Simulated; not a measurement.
# Ni2C2Fe, PBE: a self-consistent calculation at fixed positions

Program: an electronic-structure code (development build), plane waves with its own PAW datasets. The cell is a known structure type with other elements put in, at an estimated volume. It was generated, and needn't be a real material.

## Input

Lengths are in Å, energies in eV and positions fractional. Keys for the starting density, mixing and convergence are left out.

```yaml
crystal:
  lattice:
    - [0.0, 3.169583, 0.0]
    - [3.169583, 0.0, 0.0]
    - [1.584791, 1.584791, -3.806788]
  atoms:
    - { symbol: Ni, position: [0.75, 0.25, 0.5] }
    - { symbol: Ni, position: [0.25, 0.75, 0.5] }
    - { symbol: C, position: [0.375, 0.375, 0.25] }
    - { symbol: C, position: [0.625, 0.625, 0.75] }
    - { symbol: Fe, position: [0.0, 0.0, 0.0] }
kpoints:
  mp_grid: { grid: [6, 6, 5], shift: [0.5, 0.5, 0.5] }
magnetization:
  spin_polarized: false
scf:
  occupations: { method: fermi_dirac, width: 0.1148 }
  lower_state_search: "off"
hamiltonian:
  pseudopotentials: { kind: paw }
  xc: pbe
basis:
  ecutwfc: 420
```

## Result

- Free energy: -16656.4476 eV per cell, -3331.2895 eV per atom (its zero depends on the PAW datasets)
- Energy extrapolated to zero smearing: -16656.3786 eV per cell
- Valence electrons: 60
- k-points at the start of the run: 54
- Spin: not polarised

Electrons near each atom are the smooth valence density's integral over a sphere (radii in Å: Ni 1.38, C 1.06, Fe 1.40). The spheres may overlap, only waves up to 11 Å⁻¹ are summed, and the values aren't ionic charges.

| Atom | Electrons |
|---|---|
| Ni 1 | 19.80 |
| Ni 2 | 19.80 |
| C 3 | 4.17 |
| C 4 | 4.17 |
| Fe 5 | 16.02 |

Long-wave Fourier components of the smooth valence density, as its integral over the cell times exp(-iG·r), in electrons:

| h k l | d, Å | Re | Im |
|---|---|---|---|
| 0 0 1 | 3.807 | -17.1 | 0.00 |
| 0 1 0 | 2.926 | 8.18 | 0.00 |
| 0 1 1 | 2.926 | 8.18 | 0.00 |
| 1 0 0 | 2.926 | 8.18 | 0.00 |
| 1 0 1 | 2.926 | 8.18 | 0.00 |
| 1 -1 0 | 2.241 | -10.5 | 0.00 |
| 1 1 1 | 2.241 | -10.5 | 0.00 |
| 0 1 2 | 1.981 | 10.1 | 0.00 |
| 0 1 -1 | 1.981 | 10.1 | 0.00 |
| 1 0 2 | 1.981 | 10.1 | 0.00 |
| 1 0 -1 | 1.981 | 10.1 | 0.00 |
| 1 1 0 | 1.931 | 28.3 | 0.00 |
| 1 -1 1 | 1.931 | 28.3 | 0.00 |
| 1 -1 -1 | 1.931 | 28.3 | 0.00 |

This state isn't known to be the ground state.
